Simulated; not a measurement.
# La2Lu2S6, a composed functional: a self-consistent calculation at fixed positions

Program: an electronic-structure code (development build), plane waves with its own PAW datasets. The cell is a known structure type with other elements put in, then strained and with its atoms displaced. It was generated, and needn't be a real material.

## Input

Lengths are in Å, energies in eV and positions fractional. Keys for the starting density, mixing and convergence are left out.

```yaml
crystal:
  lattice:
    - [3.908692, 0.02077, 0.120671]
    - [1.920546, -6.094605, 0.024947]
    - [-0.297804, -0.053666, -9.196929]
  atoms:
    - { symbol: La, position: [0.735334, 0.50922, 0.750979] }
    - { symbol: La, position: [0.250549, 0.499918, 0.243052] }
    - { symbol: Lu, position: [0.987274, 0.001031, 0.99718] }
    - { symbol: Lu, position: [0.988387, 0.005864, 0.499447] }
    - { symbol: S, position: [0.366505, 0.284657, 0.93473] }
    - { symbol: S, position: [0.634149, 0.717617, 0.436181] }
    - { symbol: S, position: [0.653684, 0.710489, 0.060032] }
    - { symbol: S, position: [0.350148, 0.29999, 0.557575] }
    - { symbol: S, position: [0.078898, 0.822817, 0.74601] }
    - { symbol: S, position: [0.93353, 0.16603, 0.253977] }
kpoints:
  mp_grid: { grid: [4, 2, 1], shift: [0, 0, 0] }
magnetization:
  spin_polarized: false
scf:
  occupations: { method: fermi_dirac }
hamiltonian:
  pseudopotentials: { kind: paw }
  xc:
    exchange: pbe
    correlation: pbe
    exx: { coeff: 0.165, omega: 0.136 }
basis:
  ecutwfc: 420
```

## Result

The hybrid ran on the mesh above. Its free energy and density were then corrected to a 5×3×2 mesh, by adding the change that a PBE run showed between the two meshes.

- Free energy: -47406.8696 eV per cell, -4740.6870 eV per atom (its zero depends on the PAW datasets)
- Valence electrons: 108
- k-points at the start of the run: 6
- Spin: not polarised

Electrons near each atom are the smooth valence density's integral over a sphere (radii in Å: La 1.40, Lu 1.40, S 1.32). The spheres may overlap, only waves up to 11 Å⁻¹ are summed, and the values aren't ionic charges.

| Atom | Electrons |
|---|---|
| La 1 | 8.21 |
| La 2 | 8.18 |
| Lu 3 | 22.93 |
| Lu 4 | 22.97 |
| S 5 | 5.47 |
| S 6 | 5.44 |
| S 7 | 5.48 |
| S 8 | 5.45 |
| S 9 | 5.60 |
| S 10 | 5.58 |

Long-wave Fourier components of the smooth valence density, as its integral over the cell times exp(-iG·r), in electrons:

| h k l | d, Å | Re | Im |
|---|---|---|---|
| 0 0 1 | 9.183 | 0.11 | 0.31 |
| 0 1 0 | 6.104 | 28.0 | -0.22 |
| 0 1 1 | 5.110 | -2.10 | 0.49 |
| 0 1 -1 | 5.058 | 1.60 | 0.73 |
| 0 0 2 | 4.591 | 31.5 | 0.83 |
| 1 0 0 | 3.728 | 34.9 | 2.73 |
| 1 1 0 | 3.706 | 35.3 | 2.33 |
| 0 1 2 | 3.689 | 43.3 | 0.26 |
| 0 1 -2 | 3.650 | 42.1 | -2.69 |
| 1 0 -1 | 3.534 | 2.96 | 0.81 |
| 1 1 -1 | 3.506 | -2.28 | 0.43 |
| 1 0 1 | 3.380 | -2.91 | 0.15 |
| 1 1 1 | 3.371 | 1.45 | 1.51 |
| 0 0 3 | 3.061 | -0.41 | 0.66 |

This state isn't known to be the ground state.
